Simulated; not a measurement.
# P2IrLi, a composed functional: a self-consistent calculation at fixed positions

Program: an electronic-structure code (development build), plane waves with its own PAW datasets. The cell is a known structure type with other elements put in, then strained and with its atoms displaced. It was generated, and needn't be a real material.

## Input

Lengths are in Å, energies in eV and positions fractional. Keys for the starting density, mixing and convergence are left out.

```yaml
crystal:
  lattice:
    - [-0.022463, 3.148518, 3.129871]
    - [3.14139, -0.014132, 3.12154]
    - [3.047096, 3.045893, 0.080162]
  atoms:
    - { symbol: P, position: [0.246856, 0.24209, 0.251824] }
    - { symbol: P, position: [0.75406, 0.729024, 0.756183] }
    - { symbol: Ir, position: [0.993364, 0.005424, 0.993585] }
    - { symbol: Li, position: [0.492088, 0.529415, 0.4898] }
kpoints:
  mp_grid: { grid: [5, 5, 5], shift: [0.5, 0.5, 0.0] }
magnetization:
  spin_polarized: false
scf:
  occupations: { method: cold, width: 0.0852 }
  lower_state_search: "off"
hamiltonian:
  pseudopotentials: { kind: paw }
  xc: { exchange: { rpw86: 0.24, b88: 0.76 }, correlation: pbe }
basis:
  ecutwfc: 420
```

## Result

- Free energy: -13712.2515 eV per cell, -3428.0629 eV per atom (its zero depends on the PAW datasets)
- Energy extrapolated to zero smearing: -13712.2517 eV per cell
- Valence electrons: 30
- k-points at the start of the run: 63
- Spin: not polarised

Electrons near each atom are the smooth valence density's integral over a sphere (radii in Å: P 1.39, Ir 1.40, Li 1.40). The spheres may overlap, only waves up to 11 Å⁻¹ are summed, and the values aren't ionic charges.

| Atom | Electrons |
|---|---|
| P 1 | 4.40 |
| P 2 | 4.40 |
| Ir 3 | 15.84 |
| Li 4 | 2.90 |

Long-wave Fourier components of the smooth valence density, as its integral over the cell times exp(-iG·r), in electrons:

| h k l | d, Å | Re | Im |
|---|---|---|---|
| 1 0 0 | 3.628 | 9.73 | 0.38 |
| 0 1 0 | 3.615 | 9.44 | -0.02 |
| 1 1 1 | 3.594 | 9.57 | 0.71 |
| 0 0 1 | 3.471 | 9.39 | 0.32 |
| 0 1 1 | 3.103 | 8.39 | -0.42 |
| 1 0 1 | 3.102 | 8.35 | 1.17 |
| 1 1 0 | 3.084 | 8.36 | -0.52 |
| 1 -1 0 | 2.237 | 9.62 | 0.79 |
| 2 1 1 | 2.220 | 9.52 | 0.65 |
| 1 2 1 | 2.214 | 9.42 | -0.14 |
| 1 0 -1 | 2.162 | 9.02 | 0.01 |
| 0 1 -1 | 2.156 | 8.88 | -0.76 |
| 1 1 2 | 2.153 | 8.90 | 0.60 |
| 2 0 1 | 1.901 | 3.57 | 0.41 |

This state isn't known to be the ground state.
